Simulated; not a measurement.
# Cu4Bi4S8, PBE: a self-consistent calculation at fixed positions

Program: an electronic-structure code (development build), plane waves with its own PAW datasets. The cell is a crystal's, with a point defect. It was generated, and needn't be a real material.

## Input

Lengths are in Å, energies in eV and positions fractional. Keys for the starting density, mixing and convergence are left out.

```yaml
crystal:
  lattice:
    - [5.946923, 0.072785, 0.049212]
    - [0.046408, 3.863485, -0.165573]
    - [0.116716, -0.615877, 14.227708]
  atoms:
    - { symbol: Cu, position: [0.761319, 0.744358, 0.167281] }
    - { symbol: Cu, position: [0.763163, 0.254686, 0.674949] }
    - { symbol: Cu, position: [0.248627, 0.769692, 0.328737] }
    - { symbol: Cu, position: [0.257744, 0.237535, 0.828394] }
    - { symbol: Bi, position: [0.232215, 0.247956, 0.06763] }
    - { symbol: S, position: [0.271269, 0.745251, 0.563991] }
    - { symbol: Bi, position: [0.726305, 0.243367, 0.440979] }
    - { symbol: Bi, position: [0.764407, 0.761091, 0.939347] }
    - { symbol: S, position: [0.644918, 0.252832, 0.09424] }
    - { symbol: S, position: [0.869158, 0.750898, 0.592811] }
    - { symbol: S, position: [0.133209, 0.245866, 0.406959] }
    - { symbol: S, position: [0.367628, 0.750559, 0.899236] }
    - { symbol: S, position: [0.124667, 0.763402, 0.1758] }
    - { symbol: S, position: [0.375959, 0.261156, 0.674408] }
    - { symbol: S, position: [0.624346, 0.738957, 0.323505] }
    - { symbol: Bi, position: [0.868953, 0.245985, 0.824685] }
kpoints:
  mp_grid: { grid: [3, 5, 2], shift: [0.5, 0.5, 0.5] }
magnetization:
  spin_polarized: false
scf:
  occupations: { method: fermi_dirac }
  lower_state_search: "off"
hamiltonian:
  pseudopotentials: { kind: paw }
  xc: pbe
basis:
  ecutwfc: 420
```

## Result

- Free energy: -83299.6599 eV per cell, -5206.2287 eV per atom (its zero depends on the PAW datasets)
- Energy extrapolated to zero smearing: -83299.5604 eV per cell
- Valence electrons: 184
- k-points at the start of the run: 15
- Spin: not polarised

Electrons near each atom are the smooth valence density's integral over a sphere (radii in Å: Cu 1.40, Bi 1.40, S 1.32). The spheres may overlap, only waves up to 11 Å⁻¹ are summed, and the values aren't ionic charges.

| Atom | Electrons |
|---|---|
| Cu 1 | 18.88 |
| Cu 2 | 19.00 |
| Cu 3 | 18.82 |
| Cu 4 | 19.00 |
| Bi 5 | 12.84 |
| S 6 | 4.95 |
| Bi 7 | 12.79 |
| Bi 8 | 13.16 |
| S 9 | 5.48 |
| S 10 | 5.27 |
| S 11 | 5.42 |
| S 12 | 5.47 |
| S 13 | 5.55 |
| S 14 | 5.17 |
| S 15 | 5.44 |
| Bi 16 | 13.44 |

Long-wave Fourier components of the smooth valence density, as the integral over the cell of the density times exp(-iG·r), in electrons:

| h k l | d, Å | Re | Im |
|---|---|---|---|
| 0 0 1 | 14.187 | 12.3 | 4.78 |
| 0 0 2 | 7.093 | -17.7 | 10.9 |
| 1 0 0 | 5.945 | 7.33 | 13.3 |
| 1 0 1 | 5.519 | -6.41 | 0.95 |
| 1 0 -1 | 5.448 | 10.2 | -6.51 |
| 0 0 3 | 4.729 | -6.36 | -10.1 |
| 1 0 2 | 4.597 | 24.6 | 3.01 |
| 1 0 -2 | 4.516 | -31.4 | 3.40 |
| 0 1 0 | 3.852 | 3.44 | -12.6 |
| 0 1 -1 | 3.801 | -53.3 | 3.85 |
| 1 0 3 | 3.734 | -12.3 | -6.65 |
| 1 0 -3 | 3.669 | -5.99 | -5.88 |
| 0 1 1 | 3.639 | 53.3 | 2.64 |
| 0 0 4 | 3.547 | -40.0 | -0.37 |

This state isn't known to be the ground state.
